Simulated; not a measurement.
# O9Ag2Sr2Ca3, r2SCAN: a self-consistent calculation at fixed positions

Program: an electronic-structure code (development build), plane waves with its own PAW datasets. The cell is a known structure type with other elements put in, at an estimated volume, with no exact symmetry. It was generated, and needn't be a real material.

## Input

Lengths are in Å, energies in eV and positions fractional. Keys for the starting density, mixing and convergence are left out.

```yaml
crystal:
  lattice:
    - [2.86396138, 4.95700208, 0.02548275]
    - [-2.85471467, 4.95166415, 0.02572991]
    - [-2.85813709, 1.68946867, 7.89355276]
  atoms:
    - { symbol: O, position: [0.146139, 0.071553, 0.310751] }
    - { symbol: O, position: [0.781871, 0.843425, 0.31115] }
    - { symbol: O, position: [0.363296, 0.487594, 0.308464] }
    - { symbol: O, position: [0.206051, 0.955346, 0.681676] }
    - { symbol: O, position: [0.630957, 0.157678, 0.688498] }
    - { symbol: O, position: [0.842359, 0.531627, 0.697479] }
    - { symbol: O, position: [0.24686, 0.758747, 0.996788] }
    - { symbol: O, position: [0.002709, 0.265537, 0.998983] }
    - { symbol: O, position: [0.737947, 0.006526, 0.003516] }
    - { symbol: Ag, position: [0.070554, 0.864774, 0.198505] }
    - { symbol: Ag, position: [0.934897, 0.138401, 0.802326] }
    - { symbol: Sr, position: [0.205386, 0.590895, 0.616378] }
    - { symbol: Sr, position: [0.797559, 0.40575, 0.389999] }
    - { symbol: Ca, position: [0.361757, 0.259325, 0.100044] }
    - { symbol: Ca, position: [0.639154, 0.739675, 0.887653] }
    - { symbol: Ca, position: [0.497873, 0.996638, 0.502935] }
kpoints:
  mp_grid: { grid: [4, 4, 3], shift: [0.5, 0.0, 0.5] }
magnetization:
  spin_polarized: false
scf:
  occupations: { method: fermi_dirac }
  lower_state_search: "off"
hamiltonian:
  pseudopotentials: { kind: paw }
  xc: r2scan
basis:
  ecutwfc: 500
```

## Result

- Free energy: -32900.3298 eV per cell, -2056.2706 eV per atom (its zero depends on the PAW datasets)
- Energy extrapolated to zero smearing: -32900.1661 eV per cell
- Valence electrons: 142
- k-points at the start of the run: 24
- Spin: not polarised

Electrons near each atom are the smooth valence density's integral over a sphere (radii in Å: O 0.95, Ag 1.40, Sr 1.40, Ca 1.40). The spheres may overlap, only waves up to 11 Å⁻¹ are summed, and the values aren't ionic charges.

| Atom | Electrons |
|---|---|
| O 1 | 5.72 |
| O 2 | 5.70 |
| O 3 | 5.74 |
| O 4 | 5.73 |
| O 5 | 5.72 |
| O 6 | 5.75 |
| O 7 | 5.60 |
| O 8 | 5.62 |
| O 9 | 5.61 |
| Ag 10 | 18.93 |
| Ag 11 | 18.91 |
| Sr 12 | 8.20 |
| Sr 13 | 8.23 |
| Ca 14 | 8.64 |
| Ca 15 | 8.64 |
| Ca 16 | 8.68 |

Long-wave Fourier components of the smooth valence density, as its integral over the cell times exp(-iG·r), in electrons:

| h k l | d, Å | Re | Im |
|---|---|---|---|
| 0 0 1 | 7.885 | 7.80 | 0.91 |
| 1 0 0 | 4.856 | 22.2 | -0.47 |
| 0 1 1 | 4.849 | 21.4 | -0.91 |
| 1 1 0 | 4.839 | 19.5 | -1.53 |
| 1 1 1 | 4.586 | 25.1 | -0.51 |
| 1 0 -1 | 4.563 | 27.2 | 0.00 |
| 0 1 0 | 4.557 | 26.0 | -0.63 |
| 0 0 2 | 3.942 | -18.4 | 0.03 |
| 1 0 1 | 3.808 | -5.87 | -0.41 |
| 0 1 2 | 3.805 | -3.90 | -2.41 |
| 1 1 -1 | 3.778 | -6.71 | 1.18 |
| 1 1 2 | 3.439 | -1.28 | 0.22 |
| 1 0 -2 | 3.414 | -1.06 | -1.49 |
| 0 1 -1 | 3.411 | -2.84 | -0.28 |

This state isn't known to be the ground state.
